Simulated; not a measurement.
# SmAl2Sc2Ge3Ce3, r2SCAN: a self-consistent calculation at fixed positions

Program: an electronic-structure code (development build), plane waves with its own PAW datasets. The cell is a stack of two films. It was generated, and needn't be a real material.

## Input

Lengths are in Å, energies in eV and positions fractional. Keys for the starting density, mixing and convergence are left out.

```yaml
crystal:
  lattice:
    - [4.247751, 0.028565, -0.08298]
    - [-2.099138, 3.812791, 0.081934]
    - [-0.343706, 0.193437, 17.82045]
  atoms:
    - { symbol: Sm, position: [0.318362, 0.690303, 0.205347] }
    - { symbol: Al, position: [0.635402, 0.342585, 0.057535] }
    - { symbol: Al, position: [0.979071, 0.024693, 0.343977] }
    - { symbol: Sc, position: [0.660462, 0.381183, 0.311118] }
    - { symbol: Sc, position: [0.995062, 0.022812, 0.09268] }
    - { symbol: Ge, position: [0.804563, 0.737764, 0.473951] }
    - { symbol: Ge, position: [0.116622, 0.39379, 0.668448] }
    - { symbol: Ge, position: [0.459197, 0.064641, 0.854739] }
    - { symbol: Ce, position: [0.463266, 0.086991, 0.571764] }
    - { symbol: Ce, position: [0.813379, 0.765864, 0.759913] }
    - { symbol: Ce, position: [0.117402, 0.407144, 0.950351] }
kpoints:
  mp_grid: { grid: [5, 5, 1], shift: [0.0, 0.5, 0.0] }
magnetization:
  spin_polarized: false
scf:
  occupations: { method: fermi_dirac }
  lower_state_search: standard
hamiltonian:
  pseudopotentials: { kind: paw }
  xc: r2scan
basis:
  ecutwfc: 500
```

## Result

- Free energy: -46292.7692 eV per cell, -4208.4336 eV per atom (its zero depends on the PAW datasets)
- Energy extrapolated to zero smearing: -46292.4772 eV per cell
- Valence electrons: 122
- k-points at the start of the run: 13
- Spin: not polarised

Electrons near each atom are the smooth valence density's integral over a sphere (radii in Å: Sm 1.40, Al 1.40, Sc 1.40, Ge 1.40, Ce 1.40). The spheres may overlap, only waves up to 11 Å⁻¹ are summed, and the values aren't ionic charges.

| Atom | Electrons |
|---|---|
| Sm 1 | 13.77 |
| Al 2 | 2.38 |
| Al 3 | 2.22 |
| Sc 4 | 9.69 |
| Sc 5 | 9.77 |
| Ge 6 | 12.85 |
| Ge 7 | 13.10 |
| Ge 8 | 13.07 |
| Ce 9 | 9.25 |
| Ce 10 | 9.25 |
| Ce 11 | 9.37 |

Long-wave Fourier components of the smooth valence density, as its integral over the cell times exp(-iG·r), in electrons:

| h k l | d, Å | Re | Im |
|---|---|---|---|
| 0 0 1 | 17.807 | -0.25 | 6.63 |
| 0 0 2 | 8.904 | -7.76 | -4.40 |
| 0 0 3 | 5.936 | -8.35 | 7.03 |
| 0 0 4 | 4.452 | 0.32 | 3.42 |
| 0 1 0 | 3.826 | -0.18 | 1.77 |
| 0 1 1 | 3.758 | 18.6 | -1.18 |
| 1 0 0 | 3.734 | 1.71 | -1.83 |
| 0 1 -1 | 3.724 | -3.51 | -13.1 |
| 1 -1 0 | 3.691 | -1.14 | 0.34 |
| 1 0 -1 | 3.672 | -2.75 | -16.8 |
| 1 -1 -1 | 3.646 | -5.56 | 12.0 |
| 1 0 1 | 3.637 | 4.57 | -12.0 |
| 1 -1 1 | 3.582 | -9.30 | 5.54 |
| 0 0 5 | 3.561 | -13.5 | -12.4 |

This state isn't known to be the ground state.
